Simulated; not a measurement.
# SmBi, a composed functional +U: a self-consistent calculation at fixed positions

Program: an electronic-structure code (development build), plane waves with its own PAW datasets. The cell is a known structure type with other elements put in, at an estimated volume. It was generated, and needn't be a real material.

## Input

Lengths are in Å, energies in eV and positions fractional. Keys for the starting density, mixing and convergence are left out.

```yaml
crystal:
  lattice:
    - [0.0, 3.215964, 3.215964]
    - [3.215964, 0.0, 3.215964]
    - [3.215964, 3.215964, 0.0]
  atoms:
    - { symbol: Sm, position: [0.0, 0.0, 0.0] }
    - { symbol: Bi, position: [0.5, 0.5, 0.5] }
kpoints:
  mp_grid: { grid: [5, 5, 5], shift: [0.0, 0.0, 0.0] }
magnetization:
  spin_polarized: false
scf:
  occupations: { method: fermi_dirac, width: 0.0158 }
hamiltonian:
  pseudopotentials: { kind: paw }
  xc: { exchange: r2scan, correlation: pbesol }
  hubbard:
    projectors: all-electron-ortho-atomic
    sites: [{ species: Sm, l: f, u_eff: 2.09 }]
basis:
  ecutwfc: 500
```

## Result

- Free energy: -20691.6868 eV per cell, -10345.8434 eV per atom (its zero depends on the PAW datasets)
- Energy extrapolated to zero smearing: -20691.6855 eV per cell
- Valence electrons: 31
- k-points at the start of the run: 63 (the crystal's symmetry wasn't imposed)
- Spin: not polarised

Electrons near each atom are the smooth valence density's integral over a sphere (radii in Å: Sm 1.40, Bi 1.40). The spheres may overlap, only waves up to 11 Å⁻¹ are summed, and the values aren't ionic charges.

| Atom | Electrons |
|---|---|
| Sm 1 | 13.69 |
| Bi 2 | 13.07 |

Eigenvalues of the Hubbard occupation matrices (for one spin):

- Sm 1 4f: 0.00 0.00 0.00 0.00 0.91 0.91 0.97

Long-wave Fourier components of the smooth valence density, as its integral over the cell times exp(-iG·r), in electrons:

| h k l | d, Å | Re | Im |
|---|---|---|---|
| 0 0 1 | 3.713 | 0.61 | 0.00 |
| 0 1 0 | 3.713 | 0.63 | 0.00 |
| 1 0 0 | 3.713 | 0.61 | 0.00 |
| 1 1 1 | 3.713 | 0.61 | 0.00 |
| 0 1 1 | 3.216 | 17.8 | 0.00 |
| 1 0 1 | 3.216 | 17.8 | 0.00 |
| 1 1 0 | 3.216 | 17.8 | 0.00 |
| 0 1 -1 | 2.274 | 11.7 | 0.00 |
| 1 0 -1 | 2.274 | 11.7 | 0.00 |
| 1 1 2 | 2.274 | 11.7 | 0.00 |
| 1 2 1 | 2.274 | 11.7 | 0.00 |
| 1 -1 0 | 2.274 | 11.7 | 0.00 |
| 2 1 1 | 2.274 | 11.7 | 0.00 |
| 1 1 -1 | 1.939 | 0.90 | 0.00 |

This state isn't known to be the ground state.
